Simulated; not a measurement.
# AsAgCu, HSE06: a self-consistent calculation at fixed positions

Program: an electronic-structure code (development build), plane waves with its own PAW datasets. The cell is a known structure type with other elements put in, then strained and with its atoms displaced. It was generated, and needn't be a real material.

## Input

Lengths are in Å, energies in eV and positions fractional. Keys for the starting density, mixing and convergence are left out.

```yaml
crystal:
  lattice:
    - [-0.014051, 3.034519, 3.004475]
    - [2.931577, 0.023139, 2.967285]
    - [2.954094, 3.019846, 0.000622]
  atoms:
    - { symbol: As, position: [0.009018, 0.01382, 0.979453] }
    - { symbol: Ag, position: [0.503855, 0.496205, 0.502858] }
    - { symbol: Cu, position: [0.247247, 0.249558, 0.240878] }
kpoints:
  mp_grid: { grid: [3, 3, 3], shift: [0, 0, 0] }
magnetization:
  spin_polarized: false
scf:
  occupations: { method: fermi_dirac }
hamiltonian:
  pseudopotentials: { kind: paw }
  xc: hse06
basis:
  ecutwfc: 420
```

## Result

The hybrid ran on the mesh above. Its free energy and density were then corrected to a 5×5×5 mesh, by adding the change that a PBE run showed between the two meshes.

- Free energy: -19074.8797 eV per cell, -6358.2932 eV per atom (its zero depends on the PAW datasets)
- Valence electrons: 53
- k-points at the start of the run: 14
- Spin: not polarised

Electrons near each atom are the smooth valence density's integral over a sphere (radii in Å: As 1.40, Ag 1.40, Cu 1.40). The spheres may overlap, only waves up to 11 Å⁻¹ are summed, and the values aren't ionic charges.

| Atom | Electrons |
|---|---|
| As 1 | 14.00 |
| Ag 2 | 18.18 |
| Cu 3 | 18.79 |

Long-wave Fourier components of the smooth valence density, as its integral over the cell times exp(-iG·r), in electrons:

| h k l | d, Å | Re | Im |
|---|---|---|---|
| 1 0 0 | 3.470 | -2.70 | -15.7 |
| 1 1 1 | 3.448 | -4.15 | 15.5 |
| 0 0 1 | 3.448 | -2.16 | -13.8 |
| 0 1 0 | 3.413 | -2.92 | -16.6 |
| 1 0 1 | 3.015 | 8.07 | -0.91 |
| 1 1 0 | 2.985 | 7.88 | -1.72 |
| 0 1 1 | 2.950 | 7.89 | -0.39 |
| 2 1 1 | 2.135 | 28.6 | 0.22 |
| 1 1 2 | 2.112 | 28.2 | 2.13 |
| 1 0 -1 | 2.111 | 28.3 | -1.91 |
| 0 1 -1 | 2.108 | 28.2 | -1.87 |
| 1 -1 0 | 2.106 | 28.3 | -0.03 |
| 1 2 1 | 2.085 | 28.0 | 0.25 |
| 2 0 1 | 1.820 | -1.82 | 11.1 |

This state isn't known to be the ground state.
